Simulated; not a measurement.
# Pt2Si2Eu, a composed functional +U: a self-consistent calculation at fixed positions

Program: an electronic-structure code (development build), plane waves with its own PAW datasets. The cell is a known structure type with other elements put in, at an estimated volume. It was generated, and needn't be a real material.

## Input

Lengths are in Å, energies in eV and positions fractional. Keys for the starting density, mixing and convergence are left out.

```yaml
crystal:
  lattice:
    - [0.0, 4.298894, 0.0]
    - [4.298894, 0.0, 0.0]
    - [2.149447, 2.149447, -4.966477]
  atoms:
    - { symbol: Pt, position: [0.75, 0.25, 0.5] }
    - { symbol: Pt, position: [0.25, 0.75, 0.5] }
    - { symbol: Si, position: [0.375, 0.375, 0.25] }
    - { symbol: Si, position: [0.625, 0.625, 0.75] }
    - { symbol: Eu, position: [0.0, 0.0, 0.0] }
kpoints:
  mp_grid: { grid: [5, 5, 4], shift: [0.0, 0.0, 0.5] }
magnetization:
  spin_polarized: false
scf:
  occupations: { method: fermi_dirac }
hamiltonian:
  pseudopotentials: { kind: paw }
  xc: { exchange: { rpbe: 0.41, slater: 0.59 }, correlation: pbe }
  hubbard:
    projectors: all-electron-ortho-atomic
    sites: [{ species: Eu, l: f, u_eff: 2.42 }]
basis:
  ecutwfc: 420
```

## Result

- Free energy: -34453.6079 eV per cell, -6890.7216 eV per atom (its zero depends on the PAW datasets)
- Energy extrapolated to zero smearing: -34453.5241 eV per cell
- Valence electrons: 61
- k-points at the start of the run: 30
- Spin: not polarised

Electrons near each atom are the smooth valence density's integral over a sphere (radii in Å: Pt 1.40, Si 1.40, Eu 1.40). The spheres may overlap, only waves up to 11 Å⁻¹ are summed, and the values aren't ionic charges.

| Atom | Electrons |
|---|---|
| Pt 1 | 17.12 |
| Pt 2 | 17.12 |
| Si 3 | 3.63 |
| Si 4 | 3.63 |
| Eu 5 | 14.65 |

Eigenvalues of the Hubbard occupation matrices (for one spin):

- Eu 5 4f: 0.01 0.02 0.03 0.17 0.99 0.99 0.99

Long-wave Fourier components of the smooth valence density, as its integral over the cell times exp(-iG·r), in electrons:

| h k l | d, Å | Re | Im |
|---|---|---|---|
| 0 0 1 | 4.966 | -16.3 | 0.00 |
| 0 1 0 | 3.945 | 9.09 | 0.00 |
| 0 1 1 | 3.945 | 9.10 | 0.00 |
| 1 0 0 | 3.945 | 9.09 | 0.00 |
| 1 0 1 | 3.945 | 9.10 | 0.00 |
| 1 1 1 | 3.040 | -10.2 | 0.00 |
| 1 -1 0 | 3.040 | -10.2 | 0.00 |
| 0 1 2 | 2.623 | 9.23 | 0.00 |
| 0 1 -1 | 2.623 | 9.23 | 0.00 |
| 1 0 2 | 2.623 | 9.23 | 0.00 |
| 1 0 -1 | 2.623 | 9.23 | 0.00 |
| 1 1 0 | 2.593 | 26.8 | 0.00 |
| 1 1 2 | 2.593 | 26.8 | 0.00 |
| 1 -1 1 | 2.593 | 26.8 | 0.00 |

This state isn't known to be the ground state.
